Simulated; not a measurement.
# YbMn2Sb2, r2SCAN: a self-consistent calculation at fixed positions

Program: an electronic-structure code (development build), plane waves with its own PAW datasets. The cell is a slab in vacuum. It was generated, and needn't be a real material.

## Input

Lengths are in Å, energies in eV and positions fractional. Keys for the starting density, mixing and convergence are left out.

```yaml
crystal:
  lattice:
    - [4.385077, 0.0, 0.0]
    - [-2.265998, 8.082358, 0.0]
    - [0.0, 0.0, 19.0784954]
  atoms:
    - { symbol: Yb, position: [0.791289, 0.104482, 0.50220405] }
    - { symbol: Mn, position: [0.035264, 0.54036, 0.5544722] }
    - { symbol: Mn, position: [0.590475, 0.670026, 0.4455278] }
    - { symbol: Sb, position: [0.171475, 0.843008, 0.48260935] }
    - { symbol: Sb, position: [0.42211, 0.37308, 0.51371535] }
kpoints:
  mp_grid: { grid: [4, 3, 1], shift: [0.5, 0.0, 0.0] }
magnetization:
  spin_polarized: false
scf:
  occupations: { method: fermi_dirac }
  lower_state_search: "off"
hamiltonian:
  pseudopotentials: { kind: paw }
  xc: r2scan
efield:
  axis: 3
  dipole_correction: true
basis:
  ecutwfc: 500
```

## Result

- Free energy: -34605.3465 eV per cell, -6921.0693 eV per atom (its zero depends on the PAW datasets)
- Energy extrapolated to zero smearing: -34605.1445 eV per cell
- Valence electrons: 84
- k-points at the start of the run: 6
- Spin: not polarised

Electrons near each atom are the smooth valence density's integral over a sphere (radii in Å: Yb 1.40, Mn 1.40, Sb 1.40). The spheres may overlap, only waves up to 11 Å⁻¹ are summed, and the values aren't ionic charges.

| Atom | Electrons |
|---|---|
| Yb 1 | 21.97 |
| Mn 2 | 14.04 |
| Mn 3 | 14.05 |
| Sb 4 | 13.22 |
| Sb 5 | 13.23 |

Long-wave Fourier components of the smooth valence density, as the integral over the cell of the density times exp(-iG·r), in electrons:

| h k l | d, Å | Re | Im |
|---|---|---|---|
| 0 0 1 | 19.078 | -81.0 | -0.02 |
| 0 0 2 | 9.539 | 72.8 | 0.01 |
| 0 1 0 | 8.082 | -4.85 | 3.95 |
| 0 1 1 | 7.442 | 8.86 | -6.69 |
| 0 1 -1 | 7.442 | -1.59 | 0.74 |
| 0 0 3 | 6.359 | -61.0 | 0.03 |
| 0 1 2 | 6.167 | -9.99 | 7.12 |
| 0 1 -2 | 6.167 | 9.42 | -6.61 |
| 0 1 3 | 4.998 | 8.44 | -5.43 |
| 0 1 -3 | 4.998 | -17.4 | 12.7 |
| 0 0 4 | 4.770 | 47.6 | -0.11 |
| 1 -1 0 | 4.242 | -3.46 | 9.72 |
| 1 0 0 | 4.222 | 1.90 | 7.07 |
| 1 -1 1 | 4.141 | 4.42 | -15.7 |

This state isn't known to be the ground state. Spin polarisation was switched off, and a magnetic state may lie much lower.
